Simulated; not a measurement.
# Cl6Cs2Co, r2SCAN: a self-consistent calculation at fixed positions

Program: an electronic-structure code (development build), plane waves with its own PAW datasets. The cell is a known structure type with other elements put in, then strained and with its atoms displaced. It was generated, and needn't be a real material.

## Input

Lengths are in Å, energies in eV and positions fractional. Keys for the starting density, mixing and convergence are left out.

```yaml
crystal:
  lattice:
    - [3.651861, 6.415979, 0.214148]
    - [-3.998937, 6.616364, -0.031443]
    - [0.197928, 0.085013, 6.169017]
  atoms:
    - { symbol: Cl, position: [0.18857, 0.646738, 0.215451] }
    - { symbol: Cl, position: [0.175501, 0.174825, 0.234165] }
    - { symbol: Cl, position: [0.647629, 0.180721, 0.234676] }
    - { symbol: Cl, position: [0.80101, 0.395819, 0.784535] }
    - { symbol: Cl, position: [0.363356, 0.8217, 0.743421] }
    - { symbol: Cl, position: [0.812475, 0.838013, 0.777248] }
    - { symbol: Cs, position: [0.299095, 0.365544, 0.764865] }
    - { symbol: Cs, position: [0.685516, 0.650713, 0.216967] }
    - { symbol: Co, position: [0.985397, 0.00711, 0.989695] }
kpoints:
  mp_grid: { grid: [3, 3, 3], shift: [0.5, 0.5, 0.0] }
magnetization:
  spin_polarized: false
scf:
  occupations: { method: fermi_dirac }
  lower_state_search: "off"
hamiltonian:
  pseudopotentials: { kind: paw }
  xc: r2scan
basis:
  ecutwfc: 500
```

## Result

- Free energy: -23012.7326 eV per cell, -2556.9703 eV per atom (its zero depends on the PAW datasets)
- Energy extrapolated to zero smearing: -23012.5721 eV per cell
- Valence electrons: 77
- k-points at the start of the run: 14
- Spin: not polarised

Electrons near each atom are the smooth valence density's integral over a sphere (radii in Å: Cl 1.28, Cs 1.40, Co 1.39). The spheres may overlap, only waves up to 11 Å⁻¹ are summed, and the values aren't ionic charges.

| Atom | Electrons |
|---|---|
| Cl 1 | 6.06 |
| Cl 2 | 6.04 |
| Cl 3 | 6.06 |
| Cl 4 | 6.07 |
| Cl 5 | 6.03 |
| Cl 6 | 6.07 |
| Cs 7 | 6.67 |
| Cs 8 | 6.68 |
| Co 9 | 15.59 |

Long-wave Fourier components of the smooth valence density, as its integral over the cell times exp(-iG·r), in electrons:

| h k l | d, Å | Re | Im |
|---|---|---|---|
| 0 1 0 | 6.744 | 9.67 | 0.63 |
| 1 1 0 | 6.507 | 11.8 | 0.00 |
| 1 0 0 | 6.432 | 12.4 | 1.79 |
| 0 0 1 | 6.157 | 21.9 | 1.03 |
| 0 1 -1 | 4.645 | 15.5 | -0.14 |
| 1 0 1 | 4.612 | 13.8 | 3.20 |
| 1 1 1 | 4.542 | 14.8 | 0.69 |
| 0 1 1 | 4.455 | 9.51 | -0.36 |
| 1 1 -1 | 4.406 | 12.4 | 1.36 |
| 1 0 -1 | 4.300 | 15.7 | 2.34 |
| 1 2 0 | 3.862 | 14.0 | 1.57 |
| 1 -1 0 | 3.815 | 13.7 | 2.26 |
| 2 1 0 | 3.687 | 13.0 | 2.04 |
| 0 2 0 | 3.372 | 2.07 | -0.54 |

This state isn't known to be the ground state.
